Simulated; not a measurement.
# Zr2O8Ge2, PBE with spin-orbit coupling: a self-consistent calculation at fixed positions

Program: an electronic-structure code (development build), plane waves with its own PAW datasets. The cell is strained, with displaced atoms. It was generated, and needn't be a real material.

## Input

Lengths are in Å, energies in eV and positions fractional. Keys for the starting density, mixing and convergence are left out.

```yaml
crystal:
  lattice:
    - [0.097926, 4.782039, -0.035923]
    - [4.64682, 0.097926, -0.114419]
    - [2.496409, 2.478925, -5.254643]
  atoms:
    - { symbol: Zr, position: [0.48926, 0.486176, 0.998752] }
    - { symbol: Zr, position: [0.265697, 0.759173, 0.485345] }
    - { symbol: O, position: [0.239942, 0.350332, 0.840082] }
    - { symbol: O, position: [0.094735, 0.166773, 0.335545] }
    - { symbol: O, position: [0.926902, 0.801496, 0.840256] }
    - { symbol: O, position: [0.553812, 0.50744, 0.336304] }
    - { symbol: O, position: [0.501911, 0.908937, 0.663138] }
    - { symbol: O, position: [0.643635, 0.082773, 0.149091] }
    - { symbol: O, position: [0.839969, 0.43884, 0.652472] }
    - { symbol: O, position: [0.180821, 0.750746, 0.16418] }
    - { symbol: Ge, position: [0.993428, 0.005435, 0.995593] }
    - { symbol: Ge, position: [0.737558, 0.24706, 0.513224] }
kpoints:
  mp_grid: { grid: [4, 4, 4], shift: [0.0, 0.0, 0.0] }
magnetization:
  noncollinear: true
  spin_orbit: true
scf:
  occupations: { method: fermi_dirac }
hamiltonian:
  pseudopotentials: { kind: paw_fr }
  xc: pbe
basis:
  ecutwfc: 420
```

## Result

- Free energy: -21507.0492 eV per cell, -1792.2541 eV per atom (its zero depends on the PAW datasets)
- Energy extrapolated to zero smearing: -21507.0492 eV per cell
- Valence electrons: 100
- k-points at the start of the run: 36
- Spin: spinor wavefunctions, with every site's spin moment under 0.01 μB

Electrons near each atom are the smooth valence density's integral over a sphere (radii in Å: Zr 1.40, O 0.95, Ge 1.40). The spheres may overlap, only waves up to 11 Å⁻¹ are summed, and the values aren't ionic charges.

| Atom | Electrons |
|---|---|
| Zr 1 | 10.46 |
| Zr 2 | 10.54 |
| O 3 | 5.94 |
| O 4 | 5.91 |
| O 5 | 5.85 |
| O 6 | 5.91 |
| O 7 | 5.97 |
| O 8 | 6.00 |
| O 9 | 5.90 |
| O 10 | 5.89 |
| Ge 11 | 15.73 |
| Ge 12 | 15.73 |

Long-wave Fourier components of the smooth valence density, as the integral over the cell of the density times exp(-iG·r), in electrons:

| h k l | d, Å | Re | Im |
|---|---|---|---|
| 0 0 1 | 5.175 | 0.39 | 0.47 |
| 1 0 1 | 4.361 | 3.39 | -3.18 |
| 1 0 0 | 4.316 | 2.45 | 2.73 |
| 0 1 1 | 4.312 | 5.24 | 2.85 |
| 0 1 0 | 4.160 | 3.91 | -4.23 |
| 1 1 1 | 3.399 | -0.57 | 2.07 |
| 1 -1 0 | 3.263 | -0.71 | 0.25 |
| 1 1 2 | 2.901 | 29.0 | 2.03 |
| 0 1 2 | 2.834 | 6.64 | -10.6 |
| 1 0 2 | 2.815 | 10.9 | 11.2 |
| 1 -1 -1 | 2.791 | 27.1 | 1.45 |
| 1 1 0 | 2.784 | 27.1 | 1.14 |
| 1 0 -1 | 2.779 | 11.5 | -9.52 |
| 1 -1 1 | 2.730 | 27.7 | -0.20 |

This state isn't known to be the ground state.
